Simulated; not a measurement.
# Ca2Mo2O8, a composed functional: a self-consistent calculation at fixed positions

Program: an electronic-structure code (development build), plane waves with its own PAW datasets. The cell is strained, with displaced atoms. It was generated, and needn't be a real material.

## Input

Lengths are in Å, energies in eV and positions fractional. Keys for the starting density, mixing and convergence are left out.

```yaml
crystal:
  lattice:
    - [-2.52201064, 5.20716506, 2.39969124]
    - [2.46375059, -5.33003791, 2.68460026]
    - [2.56073942, 5.34814368, -2.65809179]
  atoms:
    - { symbol: Ca, position: [0.60668985, 0.22971297, 0.82877415] }
    - { symbol: Ca, position: [0.38394758, 0.73554702, 0.13703687] }
    - { symbol: Mo, position: [0.14422296, 0.26605658, 0.369983], spin: 2.0 }
    - { symbol: Mo, position: [0.87805562, 0.76959744, 0.64839018], spin: 2.0 }
    - { symbol: O, position: [0.16828249, 0.11028179, 0.86591169] }
    - { symbol: O, position: [0.7219655, 0.36220102, 0.54581266] }
    - { symbol: O, position: [0.83454855, 0.89863365, 0.1316049] }
    - { symbol: O, position: [0.24432116, 0.63699791, 0.46635163] }
    - { symbol: O, position: [0.03475651, 0.3049804, 0.69385546] }
    - { symbol: O, position: [0.41424203, 0.17061361, 0.20606381] }
    - { symbol: O, position: [0.97689542, 0.68939878, 0.28492225] }
    - { symbol: O, position: [0.6111782, 0.84513034, 0.77488304] }
kpoints:
  mp_grid: { grid: [4, 5, 4], shift: [0.5, 0.0, 0.0] }
magnetization:
  spin_polarized: true
scf:
  occupations: { method: fermi_dirac }
hamiltonian:
  pseudopotentials: { kind: paw }
  xc:
    exchange: { pbe: { weight: 1.0, kappa: 1.003, mu: 0.2427 } }
    correlation: pbe
basis:
  ecutwfc: 420
```

## Result

- Free energy: -18162.4758 eV per cell, -1513.5396 eV per atom (its zero depends on the PAW datasets)
- Energy extrapolated to zero smearing: -18162.4758 eV per cell
- Valence electrons: 96
- k-points at the start of the run: 40
- Spin: collinear, with every site's spin moment under 0.01 μB

Electrons near each atom are the smooth valence density's integral over a sphere (radii in Å: Ca 1.40, Mo 1.40, O 0.95). The spheres may overlap, only waves up to 11 Å⁻¹ are summed, and the values aren't ionic charges.

| Atom | Electrons |
|---|---|
| Ca 1 | 8.78 |
| Ca 2 | 8.72 |
| Mo 3 | 15.08 |
| Mo 4 | 15.42 |
| O 5 | 6.29 |
| O 6 | 5.94 |
| O 7 | 6.04 |
| O 8 | 6.03 |
| O 9 | 5.75 |
| O 10 | 5.70 |
| O 11 | 5.67 |
| O 12 | 5.79 |

Long-wave Fourier components of the smooth valence density, as its integral over the cell times exp(-iG·r), in electrons:

| h k l | d, Å | Re | Im |
|---|---|---|---|
| 1 -1 1 | 5.273 | 3.15 | 0.56 |
| 0 1 -1 | 4.666 | 10.6 | -1.35 |
| 0 0 1 | 4.548 | -8.73 | 1.97 |
| 1 -1 0 | 4.524 | 6.59 | 0.80 |
| 1 0 0 | 4.492 | 8.82 | -1.03 |
| 1 0 -1 | 3.583 | 3.15 | 0.33 |
| 0 1 0 | 3.562 | 3.38 | -0.54 |
| 0 1 -2 | 3.019 | -27.4 | 0.51 |
| 1 -2 1 | 2.992 | 25.8 | 0.02 |
| 1 -2 2 | 2.959 | -6.08 | -1.34 |
| 1 0 1 | 2.912 | -25.6 | 0.35 |
| 2 -1 0 | 2.911 | 27.5 | 1.09 |
| 1 -1 2 | 2.890 | -5.35 | 2.17 |
| 2 -2 1 | 2.871 | 8.77 | 0.59 |

This state isn't known to be the ground state.
